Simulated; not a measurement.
# V3Ce3Mg3, PBE: a self-consistent calculation at fixed positions

Program: an electronic-structure code (development build), plane waves with its own PAW datasets. The cell is disordered. It was generated, and needn't be a real material.

## Input

Lengths are in Å, energies in eV and positions fractional. Keys for the starting density, mixing and convergence are left out.

```yaml
crystal:
  lattice:
    - [5.016251, -0.161263, -0.881593]
    - [-0.94736, 6.779368, -0.021049]
    - [-0.276304, 0.666301, 6.283452]
  atoms:
    - { symbol: V, position: [0.538295, 0.89508, 0.308708] }
    - { symbol: V, position: [0.597025, 0.325038, 0.926769] }
    - { symbol: V, position: [0.428408, 0.436634, 0.366012] }
    - { symbol: Ce, position: [0.076914, 0.114461, 0.102078] }
    - { symbol: Mg, position: [0.619464, 0.684852, 0.676208] }
    - { symbol: Mg, position: [0.513592, 0.94204, 0.889574] }
    - { symbol: Mg, position: [0.035706, 0.946126, 0.551481] }
    - { symbol: Ce, position: [0.095179, 0.503197, 0.753515] }
    - { symbol: Ce, position: [0.931254, 0.635691, 0.211642] }
kpoints:
  mp_grid: { grid: [4, 3, 3], shift: [0.5, 0.0, 0.5] }
magnetization:
  spin_polarized: false
scf:
  occupations: { method: fermi_dirac }
  lower_state_search: "off"
hamiltonian:
  pseudopotentials: { kind: paw }
  xc: pbe
basis:
  ecutwfc: 420
```

## Result

- Free energy: -34227.9722 eV per cell, -3803.1080 eV per atom (its zero depends on the PAW datasets)
- Energy extrapolated to zero smearing: -34227.5804 eV per cell
- Valence electrons: 105
- k-points at the start of the run: 18
- Spin: not polarised

Electrons near each atom are the smooth valence density's integral over a sphere (radii in Å: V 1.40, Ce 1.40, Mg 1.40). The spheres may overlap, only waves up to 11 Å⁻¹ are summed, and the values aren't ionic charges.

| Atom | Electrons |
|---|---|
| V 1 | 11.97 |
| V 2 | 12.02 |
| V 3 | 11.84 |
| Ce 4 | 9.53 |
| Mg 5 | 9.39 |
| Mg 6 | 9.20 |
| Mg 7 | 9.08 |
| Ce 8 | 9.50 |
| Ce 9 | 9.49 |

Long-wave Fourier components of the smooth valence density, as its integral over the cell times exp(-iG·r), in electrons:

| h k l | d, Å | Re | Im |
|---|---|---|---|
| 0 1 0 | 6.731 | -2.19 | 7.97 |
| 0 0 1 | 6.155 | 2.81 | -2.96 |
| 1 0 0 | 4.918 | -14.3 | 3.84 |
| 0 1 1 | 4.719 | 2.57 | -19.3 |
| 0 1 -1 | 4.384 | 2.43 | -10.0 |
| 1 0 -1 | 4.294 | 1.39 | 4.97 |
| 1 -1 0 | 4.285 | 8.48 | -0.39 |
| 1 -1 -1 | 3.959 | -15.4 | -1.04 |
| 1 1 0 | 3.717 | -4.76 | -0.50 |
| 1 0 1 | 3.509 | -6.78 | 5.02 |
| 0 2 0 | 3.365 | 14.9 | 15.6 |
| 1 1 -1 | 3.356 | -8.12 | -3.59 |
| 1 -1 1 | 3.196 | -14.9 | -9.78 |
| 0 0 2 | 3.078 | -6.91 | 11.2 |

This state isn't known to be the ground state.
